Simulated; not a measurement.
# BrYO4Mg2, r2SCAN: a self-consistent calculation at fixed positions

Program: an electronic-structure code (development build), plane waves with its own PAW datasets. The cell is a known structure type with other elements put in, at an estimated volume. It was generated, and needn't be a real material.

## Input

Lengths are in Å, energies in eV and positions fractional. Keys for the starting density, mixing and convergence are left out.

```yaml
crystal:
  lattice:
    - [3.525082, 0.0, 0.0]
    - [0.0, 3.525082, 0.0]
    - [0.0, 0.0, 8.333337]
  atoms:
    - { symbol: Br, position: [0.0, 0.0, 0.5] }
    - { symbol: "Y", position: [0.0, 0.0, 0.0] }
    - { symbol: O, position: [0.5, 0.0, 0.85] }
    - { symbol: O, position: [0.0, 0.5, 0.85] }
    - { symbol: O, position: [0.5, 0.0, 0.15] }
    - { symbol: O, position: [0.0, 0.5, 0.15] }
    - { symbol: Mg, position: [0.5, 0.5, 0.728] }
    - { symbol: Mg, position: [0.5, 0.5, 0.272] }
kpoints:
  mp_grid: { grid: [5, 5, 2], shift: [0.5, 0.5, 0.0] }
magnetization:
  spin_polarized: false
scf:
  occupations: { method: fermi_dirac }
  lower_state_search: "off"
hamiltonian:
  pseudopotentials: { kind: paw }
  xc: r2scan
basis:
  ecutwfc: 500
```

## Result

- Free energy: -12785.6773 eV per cell, -1598.2097 eV per atom (its zero depends on the PAW datasets)
- Energy extrapolated to zero smearing: -12785.5776 eV per cell
- Valence electrons: 62
- k-points at the start of the run: 12
- Spin: not polarised

Electrons near each atom are the smooth valence density's integral over a sphere (radii in Å: Br 1.40, Y 1.40, O 0.95, Mg 1.40). The spheres may overlap, only waves up to 11 Å⁻¹ are summed, and the values aren't ionic charges.

| Atom | Electrons |
|---|---|
| Br 1 | 6.16 |
| Y 2 | 9.63 |
| O 3 | 5.73 |
| O 4 | 5.73 |
| O 5 | 5.73 |
| O 6 | 5.73 |
| Mg 7 | 9.44 |
| Mg 8 | 9.44 |

Long-wave Fourier components of the smooth valence density, as its integral over the cell times exp(-iG·r), in electrons:

| h k l | d, Å | Re | Im |
|---|---|---|---|
| 0 0 1 | 8.333 | 14.7 | 0.00 |
| 0 0 2 | 4.167 | -10.4 | 0.00 |
| 0 1 0 | 3.525 | -4.91 | 0.00 |
| 1 0 0 | 3.525 | -4.91 | 0.00 |
| 0 1 1 | 3.247 | 4.40 | 0.00 |
| 0 1 -1 | 3.247 | 4.40 | 0.00 |
| 1 0 1 | 3.247 | 4.40 | 0.00 |
| 1 0 -1 | 3.247 | 4.40 | 0.00 |
| 0 0 3 | 2.778 | -8.58 | 0.00 |
| 0 1 2 | 2.691 | 20.0 | 0.00 |
| 0 1 -2 | 2.691 | 20.0 | 0.00 |
| 1 0 2 | 2.691 | 20.0 | 0.00 |
| 1 0 -2 | 2.691 | 20.0 | 0.00 |
| 1 1 0 | 2.493 | 3.22 | 0.00 |

This state isn't known to be the ground state.
